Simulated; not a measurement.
# La4Ru4Si4, r2SCAN: a self-consistent calculation at fixed positions

Program: an electronic-structure code (development build), plane waves with its own PAW datasets. The cell is a known structure type with other elements put in, at an estimated volume. It was generated, and needn't be a real material.

## Input

Lengths are in Å, energies in eV and positions fractional. Keys for the starting density, mixing and convergence are left out.

```yaml
crystal:
  lattice:
    - [6.391167, 0.0, 0.0]
    - [0.0, 6.391167, 0.0]
    - [0.0, 0.0, 6.391167]
  atoms:
    - { symbol: La, position: [0.1325, 0.1325, 0.1325] }
    - { symbol: La, position: [0.3675, 0.8675, 0.6325] }
    - { symbol: La, position: [0.6325, 0.3675, 0.8675] }
    - { symbol: La, position: [0.8675, 0.6325, 0.3675] }
    - { symbol: Ru, position: [0.423, 0.423, 0.423] }
    - { symbol: Ru, position: [0.077, 0.577, 0.923] }
    - { symbol: Ru, position: [0.923, 0.077, 0.577] }
    - { symbol: Ru, position: [0.577, 0.923, 0.077] }
    - { symbol: Si, position: [0.839, 0.839, 0.839] }
    - { symbol: Si, position: [0.661, 0.161, 0.339] }
    - { symbol: Si, position: [0.339, 0.661, 0.161] }
    - { symbol: Si, position: [0.161, 0.339, 0.661] }
kpoints:
  mp_grid: { grid: [3, 3, 3], shift: [0.5, 0.5, 0.5] }
magnetization:
  spin_polarized: false
scf:
  occupations: { method: fermi_dirac }
  lower_state_search: "off"
hamiltonian:
  pseudopotentials: { kind: paw }
  xc: r2scan
basis:
  ecutwfc: 500
```

## Result

- Free energy: -51185.9097 eV per cell, -4265.4925 eV per atom (its zero depends on the PAW datasets)
- Energy extrapolated to zero smearing: -51185.7224 eV per cell
- Valence electrons: 124
- k-points at the start of the run: 4
- Spin: not polarised

Electrons near each atom are the smooth valence density's integral over a sphere (radii in Å: La 1.40, Ru 1.40, Si 1.40). The spheres may overlap, only waves up to 11 Å⁻¹ are summed, and the values aren't ionic charges.

| Atom | Electrons |
|---|---|
| La 1 | 8.19 |
| La 2 | 8.19 |
| La 3 | 8.19 |
| La 4 | 8.19 |
| Ru 5 | 15.45 |
| Ru 6 | 15.45 |
| Ru 7 | 15.45 |
| Ru 8 | 15.45 |
| Si 9 | 3.81 |
| Si 10 | 3.81 |
| Si 11 | 3.81 |
| Si 12 | 3.81 |

Long-wave Fourier components of the smooth valence density, as the integral over the cell of the density times exp(-iG·r), in electrons:

| h k l | d, Å | Re | Im |
|---|---|---|---|
| 0 1 1 | 4.519 | 0.00 | 11.9 |
| 0 1 -1 | 4.519 | 0.00 | 11.9 |
| 1 0 1 | 4.519 | 0.00 | 11.9 |
| 1 0 -1 | 4.519 | 0.00 | -11.9 |
| 1 1 0 | 4.519 | 0.00 | 11.9 |
| 1 -1 0 | 4.519 | 0.00 | 11.9 |
| 1 1 1 | 3.690 | -24.2 | 9.01 |
| 1 1 -1 | 3.690 | -24.2 | -9.01 |
| 1 -1 1 | 3.690 | -24.2 | -9.01 |
| 1 -1 -1 | 3.690 | -24.2 | 9.01 |
| 0 0 2 | 3.196 | 19.5 | 0.00 |
| 0 2 0 | 3.196 | 19.5 | 0.00 |
| 2 0 0 | 3.196 | 19.5 | 0.00 |
| 0 1 2 | 2.858 | 0.00 | -35.0 |

This state isn't known to be the ground state.
